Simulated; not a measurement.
# S6Ba2Co2, PBE: a self-consistent calculation at fixed positions

Program: an electronic-structure code (development build), plane waves with its own PAW datasets. The cell is a known structure type with other elements put in, at an estimated volume. It was generated, and needn't be a real material.

## Input

Lengths are in Å, energies in eV and positions fractional. Keys for the starting density, mixing and convergence are left out.

```yaml
crystal:
  lattice:
    - [3.20251093, 5.54690997, 0.0]
    - [-3.20251093, 5.54690997, 0.0]
    - [0.0, 0.0, 5.52275674]
  atoms:
    - { symbol: S, position: [0.83333, 0.83333, 0.25] }
    - { symbol: S, position: [0.16667, 0.66666, 0.75] }
    - { symbol: S, position: [0.33334, 0.83333, 0.25] }
    - { symbol: S, position: [0.16667, 0.16667, 0.75] }
    - { symbol: S, position: [0.83333, 0.33334, 0.25] }
    - { symbol: S, position: [0.66666, 0.16667, 0.75] }
    - { symbol: Ba, position: [0.3333, 0.3334, 0.25] }
    - { symbol: Ba, position: [0.6666, 0.6667, 0.75] }
    - { symbol: Co, position: [0.0, 0.0, 0.0] }
    - { symbol: Co, position: [0.0, 0.0, 0.5] }
kpoints:
  mp_grid: { grid: [3, 3, 3], shift: [0.0, 0.0, 0.0] }
magnetization:
  spin_polarized: false
scf:
  occupations: { method: cold, width: 0.0523 }
hamiltonian:
  pseudopotentials: { kind: paw }
  xc: pbe
basis:
  ecutwfc: 420
```

## Result

- Free energy: -27572.8881 eV per cell, -2757.2888 eV per atom (its zero depends on the PAW datasets)
- Energy extrapolated to zero smearing: -27572.8863 eV per cell
- Valence electrons: 90
- k-points at the start of the run: 8
- Spin: not polarised

Electrons near each atom are the smooth valence density's integral over a sphere (radii in Å: S 1.32, Ba 1.40, Co 1.39). The spheres may overlap, only waves up to 11 Å⁻¹ are summed, and the values aren't ionic charges.

| Atom | Electrons |
|---|---|
| S 1 | 5.32 |
| S 2 | 5.32 |
| S 3 | 5.32 |
| S 4 | 5.32 |
| S 5 | 5.32 |
| S 6 | 5.32 |
| Ba 7 | 7.36 |
| Ba 8 | 7.36 |
| Co 9 | 17.06 |
| Co 10 | 17.06 |

Long-wave Fourier components of the smooth valence density, as its integral over the cell times exp(-iG·r), in electrons:

| h k l | d, Å | Re | Im |
|---|---|---|---|
| 0 1 0 | 5.547 | 28.5 | 0.00 |
| 1 0 0 | 5.547 | 28.5 | 0.00 |
| 1 1 0 | 5.547 | 28.5 | 0.00 |
| 0 1 1 | 3.914 | -2.36 | 0.00 |
| 0 1 -1 | 3.914 | 2.36 | 0.00 |
| 1 0 1 | 3.914 | -2.36 | 0.00 |
| 1 0 -1 | 3.914 | 2.36 | 0.00 |
| 1 1 1 | 3.914 | 2.36 | 0.00 |
| 1 1 -1 | 3.914 | -2.36 | 0.00 |
| 1 -1 0 | 3.203 | 27.5 | 0.00 |
| 1 2 0 | 3.203 | 27.5 | 0.00 |
| 2 1 0 | 3.203 | 27.5 | 0.00 |
| 0 2 0 | 2.773 | 14.4 | 0.00 |
| 2 0 0 | 2.773 | 14.4 | 0.00 |

This state isn't known to be the ground state.
